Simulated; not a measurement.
# S4Tl3ZrSe, r2SCAN: a self-consistent calculation at fixed positions

Program: an electronic-structure code (development build), plane waves with its own PAW datasets. The cell is a crystal's, with a point defect. It was generated, and needn't be a real material.

## Input

Lengths are in Å, energies in eV and positions fractional. Keys for the starting density, mixing and convergence are left out.

```yaml
crystal:
  lattice:
    - [-3.885811, 3.892551, 3.901834]
    - [3.886195, -3.885996, 3.895664]
    - [3.889037, 3.889223, -3.89528]
  atoms:
    - { symbol: S, position: [0.357417, 0.36, 0.35969] }
    - { symbol: S, position: [0.651557, 0.998481, 0.007299] }
    - { symbol: S, position: [0.994835, 0.00673, 0.642832] }
    - { symbol: S, position: [0.00577, 0.648474, 0.01158] }
    - { symbol: Tl, position: [0.986132, 0.50146, 0.493776] }
    - { symbol: Tl, position: [0.504766, 0.991384, 0.497979] }
    - { symbol: Tl, position: [0.503354, 0.505678, 0.99775] }
    - { symbol: Zr, position: [0.995384, 0.999857, 0.991558] }
    - { symbol: Se, position: [0.930915, 0.259151, 0.760029] }
kpoints:
  mp_grid: { grid: [3, 3, 3], shift: [0.0, 0.5, 0.0] }
magnetization:
  spin_polarized: false
scf:
  occupations: { method: fermi_dirac }
  lower_state_search: "off"
hamiltonian:
  pseudopotentials: { kind: paw }
  xc: r2scan
basis:
  ecutwfc: 500
```

## Result

- Free energy: -47674.5000 eV per cell, -5297.1667 eV per atom (its zero depends on the PAW datasets)
- Energy extrapolated to zero smearing: -47674.4506 eV per cell
- Valence electrons: 91
- k-points at the start of the run: 14
- Spin: not polarised

Electrons near each atom are the smooth valence density's integral over a sphere (radii in Å: S 1.32, Tl 1.40, Zr 1.40, Se 1.40). The spheres may overlap, only waves up to 11 Å⁻¹ are summed, and the values aren't ionic charges.

| Atom | Electrons |
|---|---|
| S 1 | 5.26 |
| S 2 | 5.34 |
| S 3 | 6.00 |
| S 4 | 5.41 |
| Tl 5 | 11.19 |
| Tl 6 | 11.31 |
| Tl 7 | 11.17 |
| Zr 8 | 10.26 |
| Se 9 | 15.96 |

Long-wave Fourier components of the smooth valence density, as its integral over the cell times exp(-iG·r), in electrons:

| h k l | d, Å | Re | Im |
|---|---|---|---|
| 1 0 0 | 5.513 | 15.2 | 7.69 |
| 0 1 0 | 5.506 | 1.63 | -12.9 |
| 1 0 -1 | 5.505 | 9.38 | -12.8 |
| 0 1 -1 | 5.503 | -11.6 | -0.69 |
| 0 0 1 | 5.503 | 3.33 | 13.4 |
| 1 -1 0 | 5.498 | -3.88 | 13.2 |
| 1 1 -1 | 3.899 | 12.8 | -5.58 |
| 1 -1 1 | 3.891 | 12.6 | -3.50 |
| 1 -1 -1 | 3.888 | 35.1 | 5.80 |
| 1 1 0 | 3.183 | 2.07 | -3.78 |
| 2 0 -1 | 3.182 | 6.65 | -15.1 |
| 1 0 1 | 3.180 | -6.41 | 17.3 |
| 1 1 -2 | 3.179 | -8.13 | 15.9 |
| 0 2 -1 | 3.179 | -2.14 | 2.95 |

This state isn't known to be the ground state.
